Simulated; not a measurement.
# In4Tm8, PBE: a self-consistent calculation at fixed positions

Program: an electronic-structure code (development build), plane waves with its own PAW datasets. The cell is strained, with displaced atoms. It was generated, and needn't be a real material.

## Input

Lengths are in Å, energies in eV and positions fractional. Keys for the starting density, mixing and convergence are left out.

```yaml
crystal:
  lattice:
    - [7.612363, 4.367857, -0.06235]
    - [-2.606198, 4.486925, -0.003292]
    - [-0.037071, -0.026175, 6.531387]
  atoms:
    - { symbol: In, position: [0.153061, 0.492196, 0.223213] }
    - { symbol: In, position: [0.663823, 0.00883, 0.225224] }
    - { symbol: In, position: [0.34312, 0.98575, 0.768068] }
    - { symbol: In, position: [0.816668, 0.488924, 0.71494] }
    - { symbol: Tm, position: [0.172247, 0.480609, 0.808331] }
    - { symbol: Tm, position: [0.683443, 0.963955, 0.761944] }
    - { symbol: Tm, position: [0.320812, 0.930575, 0.267812] }
    - { symbol: Tm, position: [0.849863, 0.480176, 0.295375] }
    - { symbol: Tm, position: [0.003989, 0.005409, 0.006454] }
    - { symbol: Tm, position: [0.519167, 0.556466, 0.994276] }
    - { symbol: Tm, position: [0.026759, 0.083701, 0.497844] }
    - { symbol: Tm, position: [0.491155, 0.497926, 0.515125] }
kpoints:
  mp_grid: { grid: [2, 4, 3], shift: [0.5, 0.0, 0.0] }
magnetization:
  spin_polarized: false
scf:
  occupations: { method: fermi_dirac }
  lower_state_search: "off"
hamiltonian:
  pseudopotentials: { kind: paw }
  xc: pbe
basis:
  ecutwfc: 420
```

## Result

- Free energy: -125683.5474 eV per cell, -10473.6289 eV per atom (its zero depends on the PAW datasets)
- Energy extrapolated to zero smearing: -125682.1758 eV per cell
- Valence electrons: 236
- k-points at the start of the run: 12
- Spin: not polarised

Electrons near each atom are the smooth valence density's integral over a sphere (radii in Å: In 1.40, Tm 1.40). The spheres may overlap, only waves up to 11 Å⁻¹ are summed, and the values aren't ionic charges.

| Atom | Electrons |
|---|---|
| In 1 | 11.88 |
| In 2 | 11.63 |
| In 3 | 11.69 |
| In 4 | 11.78 |
| Tm 5 | 21.04 |
| Tm 6 | 21.06 |
| Tm 7 | 21.05 |
| Tm 8 | 21.07 |
| Tm 9 | 20.98 |
| Tm 10 | 21.02 |
| Tm 11 | 21.03 |
| Tm 12 | 20.93 |

Long-wave Fourier components of the smooth valence density, as its integral over the cell times exp(-iG·r), in electrons:

| h k l | d, Å | Re | Im |
|---|---|---|---|
| 1 0 0 | 8.776 | 3.60 | -2.72 |
| 0 0 1 | 6.531 | 3.41 | 1.08 |
| 1 0 -1 | 5.275 | 3.65 | 3.59 |
| 1 0 1 | 5.204 | -5.20 | -12.3 |
| 0 1 0 | 5.189 | -3.56 | 3.07 |
| 1 -1 0 | 4.477 | 14.1 | 22.6 |
| 1 1 0 | 4.456 | 18.6 | -26.9 |
| 2 0 0 | 4.388 | 14.1 | -8.18 |
| 0 1 -1 | 4.065 | 2.71 | 15.9 |
| 0 1 1 | 4.060 | 6.55 | 13.1 |
| 1 -1 -1 | 3.703 | 28.3 | -4.44 |
| 1 1 -1 | 3.695 | 27.5 | 24.8 |
| 1 -1 1 | 3.682 | -24.6 | 29.8 |
| 1 1 1 | 3.667 | -29.9 | 8.74 |

This state isn't known to be the ground state.
